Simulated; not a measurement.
# Au2S6Ta2, r2SCAN +U: a self-consistent calculation at fixed positions

Program: an electronic-structure code (development build), plane waves with its own PAW datasets. The cell is a known structure type with other elements put in, then strained and with its atoms displaced. It was generated, and needn't be a real material.

## Input

Lengths are in Å, energies in eV and positions fractional. Keys for the starting density, mixing and convergence are left out.

```yaml
crystal:
  lattice:
    - [6.545415, -0.121067, 0.003071]
    - [-3.377554, 5.84402, -0.024897]
    - [0.002576, -0.022633, 5.494785]
  atoms:
    - { symbol: Au, position: [0.334639, 0.664471, 0.751086] }
    - { symbol: Au, position: [0.65633, 0.338293, 0.250285] }
    - { symbol: S, position: [0.179521, 0.33539, 0.267284] }
    - { symbol: S, position: [0.834902, 0.18427, 0.746422] }
    - { symbol: S, position: [0.66439, 0.828275, 0.262942] }
    - { symbol: S, position: [0.832771, 0.664883, 0.741712] }
    - { symbol: S, position: [0.176422, 0.829866, 0.254659] }
    - { symbol: S, position: [0.33497, 0.180062, 0.738081] }
    - { symbol: Ta, position: [0.976566, 0.984501, 0.002783] }
    - { symbol: Ta, position: [0.004886, 0.004425, 0.489095] }
kpoints:
  mp_grid: { grid: [3, 3, 4], shift: [0.5, 0.5, 0.5] }
magnetization:
  spin_polarized: false
scf:
  occupations: { method: fermi_dirac, width: 0.0321 }
  lower_state_search: "off"
hamiltonian:
  pseudopotentials: { kind: paw }
  xc: r2scan
  hubbard:
    projectors: all-electron-ortho-atomic
    sites: [{ species: Ta, l: d, u_eff: 6.62 }]
basis:
  ecutwfc: 500
```

## Result

- Free energy: -51636.3200 eV per cell, -5163.6320 eV per atom (its zero depends on the PAW datasets)
- Energy extrapolated to zero smearing: -51636.3122 eV per cell
- Valence electrons: 100
- k-points at the start of the run: 18
- Spin: not polarised

Electrons near each atom are the smooth valence density's integral over a sphere (radii in Å: Au 1.40, S 1.32, Ta 1.40). The spheres may overlap, only waves up to 11 Å⁻¹ are summed, and the values aren't ionic charges.

| Atom | Electrons |
|---|---|
| Au 1 | 17.48 |
| Au 2 | 17.48 |
| S 3 | 5.47 |
| S 4 | 5.36 |
| S 5 | 5.64 |
| S 6 | 5.47 |
| S 7 | 5.40 |
| S 8 | 5.46 |
| Ta 9 | 11.52 |
| Ta 10 | 11.77 |

Eigenvalues of the Hubbard occupation matrices (for one spin):

- Ta 9 5d: 0.18 0.21 0.43 0.45 0.51
- Ta 10 5d: 0.20 0.23 0.44 0.47 0.49

Long-wave Fourier components of the smooth valence density, as its integral over the cell times exp(-iG·r), in electrons:

| h k l | d, Å | Re | Im |
|---|---|---|---|
| 1 -1 0 | 5.785 | 10.8 | -0.17 |
| 0 1 0 | 5.780 | 7.37 | 0.56 |
| 1 0 0 | 5.606 | 7.22 | 0.35 |
| 0 0 1 | 5.495 | -1.65 | -0.84 |
| 0 1 -1 | 3.999 | 17.2 | 2.35 |
| 1 -1 1 | 3.994 | -19.5 | -1.42 |
| 1 -1 -1 | 3.975 | 18.3 | 2.17 |
| 0 1 1 | 3.966 | -17.5 | 0.30 |
| 1 0 -1 | 3.931 | -17.5 | 1.14 |
| 1 0 1 | 3.918 | 17.1 | 2.02 |
| 1 -2 0 | 3.375 | 34.1 | 1.24 |
| 2 -1 0 | 3.271 | 33.2 | 2.35 |
| 1 1 0 | 3.268 | 33.2 | 1.76 |
| 2 -2 0 | 2.893 | -6.85 | -0.38 |

This state isn't known to be the ground state.
